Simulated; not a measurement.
# Eu4Ga4Ge4, PBE: a self-consistent calculation at fixed positions

Program: an electronic-structure code (development build), plane waves with its own PAW datasets. The cell is a known structure type with other elements put in, then strained and with its atoms displaced. It was generated, and needn't be a real material.

## Input

Lengths are in Å, energies in eV and positions fractional. Keys for the starting density, mixing and convergence are left out.

```yaml
crystal:
  lattice:
    - [4.353837, -0.002581, -0.001444]
    - [-2.179154, 3.754985, 0.01362]
    - [-0.005768, 0.059475, 17.303994]
  atoms:
    - { symbol: Eu, position: [0.99691, 0.023875, 0.003058] }
    - { symbol: Eu, position: [0.018687, 0.055513, 0.511221] }
    - { symbol: Eu, position: [0.00062, 0.018648, 0.256328] }
    - { symbol: Eu, position: [0.943355, 0.967057, 0.757062] }
    - { symbol: Ga, position: [0.695573, 0.345279, 0.161307] }
    - { symbol: Ga, position: [0.256528, 0.708614, 0.665797] }
    - { symbol: Ga, position: [0.668249, 0.33324, 0.334048] }
    - { symbol: Ga, position: [0.331021, 0.657417, 0.84641] }
    - { symbol: Ge, position: [0.365932, 0.698706, 0.104995] }
    - { symbol: Ge, position: [0.618582, 0.302875, 0.622359] }
    - { symbol: Ge, position: [0.315261, 0.692831, 0.397645] }
    - { symbol: Ge, position: [0.673628, 0.342735, 0.88136] }
kpoints:
  mp_grid: { grid: [5, 5, 1], shift: [0.5, 0.0, 0.5] }
magnetization:
  spin_polarized: false
scf:
  occupations: { method: fermi_dirac }
  lower_state_search: "off"
hamiltonian:
  pseudopotentials: { kind: paw }
  xc: pbe
basis:
  ecutwfc: 420
```

## Result

- Free energy: -67357.8440 eV per cell, -5613.1537 eV per atom (its zero depends on the PAW datasets)
- Energy extrapolated to zero smearing: -67356.1476 eV per cell
- Valence electrons: 176
- k-points at the start of the run: 13
- Spin: not polarised

Electrons near each atom are the smooth valence density's integral over a sphere (radii in Å: Eu 1.40, Ga 1.40, Ge 1.40). The spheres may overlap, only waves up to 11 Å⁻¹ are summed, and the values aren't ionic charges.

| Atom | Electrons |
|---|---|
| Eu 1 | 14.72 |
| Eu 2 | 14.70 |
| Eu 3 | 14.81 |
| Eu 4 | 14.88 |
| Ga 5 | 12.05 |
| Ga 6 | 12.19 |
| Ga 7 | 12.11 |
| Ga 8 | 12.17 |
| Ge 9 | 12.90 |
| Ge 10 | 13.00 |
| Ge 11 | 12.87 |
| Ge 12 | 13.01 |

Long-wave Fourier components of the smooth valence density, as its integral over the cell times exp(-iG·r), in electrons:

| h k l | d, Å | Re | Im |
|---|---|---|---|
| 0 0 1 | 17.304 | 1.34 | 2.73 |
| 0 0 2 | 8.652 | -13.5 | 0.15 |
| 0 0 3 | 5.768 | 0.64 | -0.22 |
| 0 0 4 | 4.326 | -19.1 | -5.54 |
| 1 -1 0 | 3.768 | -3.27 | 0.14 |
| 1 0 0 | 3.764 | 6.57 | 1.21 |
| 0 1 0 | 3.754 | 8.83 | -2.38 |
| 1 -1 -1 | 3.685 | 4.39 | 5.35 |
| 1 0 1 | 3.680 | 3.24 | 6.44 |
| 1 -1 1 | 3.679 | 1.72 | 3.78 |
| 1 0 -1 | 3.676 | -7.15 | 5.08 |
| 0 1 1 | 3.674 | -11.0 | 3.58 |
| 0 1 -1 | 3.663 | 4.61 | 2.25 |
| 0 0 5 | 3.461 | -4.58 | -8.01 |

This state isn't known to be the ground state.
